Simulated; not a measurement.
# F2Cd2Br2S4, PBEsol: a self-consistent calculation at fixed positions

Program: an electronic-structure code (development build), plane waves with its own PAW datasets. The cell is a known structure type with other elements put in, then strained and with its atoms displaced. It was generated, and needn't be a real material.

## Input

Lengths are in Å, energies in eV and positions fractional. Keys for the starting density, mixing and convergence are left out.

```yaml
crystal:
  lattice:
    - [-0.058153, 3.740019, -0.024839]
    - [6.414396, -1.965709, 0.059579]
    - [0.114313, 0.058266, -9.387683]
  atoms:
    - { symbol: F, position: [0.223469, 0.587274, 0.297937] }
    - { symbol: F, position: [0.68971, 0.43031, 0.675524] }
    - { symbol: Cd, position: [0.015287, 0.96462, 0.00468] }
    - { symbol: Cd, position: [0.961551, 0.005594, 0.503848] }
    - { symbol: Br, position: [0.303827, 0.718219, 0.913599] }
    - { symbol: Br, position: [0.589237, 0.270738, 0.073954] }
    - { symbol: S, position: [0.373198, 0.705048, 0.516483] }
    - { symbol: S, position: [0.703419, 0.325908, 0.429704] }
    - { symbol: S, position: [0.938468, 0.830338, 0.247522] }
    - { symbol: S, position: [0.136719, 0.179292, 0.740256] }
kpoints:
  mp_grid: { grid: [5, 3, 2], shift: [0.0, 0.0, 0.5] }
magnetization:
  spin_polarized: false
scf:
  occupations: { method: fermi_dirac }
  lower_state_search: "off"
hamiltonian:
  pseudopotentials: { kind: paw }
  xc: pbesol
basis:
  ecutwfc: 420
```

## Result

- Free energy: -26973.5398 eV per cell, -2697.3540 eV per atom (its zero depends on the PAW datasets)
- Energy extrapolated to zero smearing: -26973.3209 eV per cell
- Valence electrons: 92
- k-points at the start of the run: 15
- Spin: not polarised

Electrons near each atom are the smooth valence density's integral over a sphere (radii in Å: F 0.96, Cd 1.40, Br 1.40, S 1.32). The spheres may overlap, only waves up to 11 Å⁻¹ are summed, and the values aren't ionic charges.

| Atom | Electrons |
|---|---|
| F 1 | 6.50 |
| F 2 | 6.47 |
| Cd 3 | 18.87 |
| Cd 4 | 18.73 |
| Br 5 | 6.08 |
| Br 6 | 5.96 |
| S 7 | 4.87 |
| S 8 | 4.77 |
| S 9 | 4.97 |
| S 10 | 4.87 |

Long-wave Fourier components of the smooth valence density, as its integral over the cell times exp(-iG·r), in electrons:

| h k l | d, Å | Re | Im |
|---|---|---|---|
| 0 0 1 | 9.388 | -4.54 | -1.85 |
| 0 1 0 | 6.383 | 22.8 | 4.10 |
| 0 1 1 | 5.291 | 12.0 | 4.21 |
| 0 1 -1 | 5.266 | -1.28 | 3.84 |
| 0 0 2 | 4.694 | 27.7 | -1.21 |
| 0 1 2 | 3.791 | 24.3 | 1.00 |
| 0 1 -2 | 3.772 | 39.2 | 4.23 |
| 1 -1 0 | 3.618 | 21.4 | -4.20 |
| 1 0 0 | 3.558 | 25.5 | -0.22 |
| 1 -1 1 | 3.388 | 3.28 | -5.77 |
| 1 -1 -1 | 3.364 | -2.46 | -12.6 |
| 1 0 1 | 3.343 | -2.84 | -9.72 |
| 1 0 -1 | 3.313 | 3.22 | -4.27 |
| 0 2 0 | 3.192 | 19.6 | 4.92 |

This state isn't known to be the ground state.
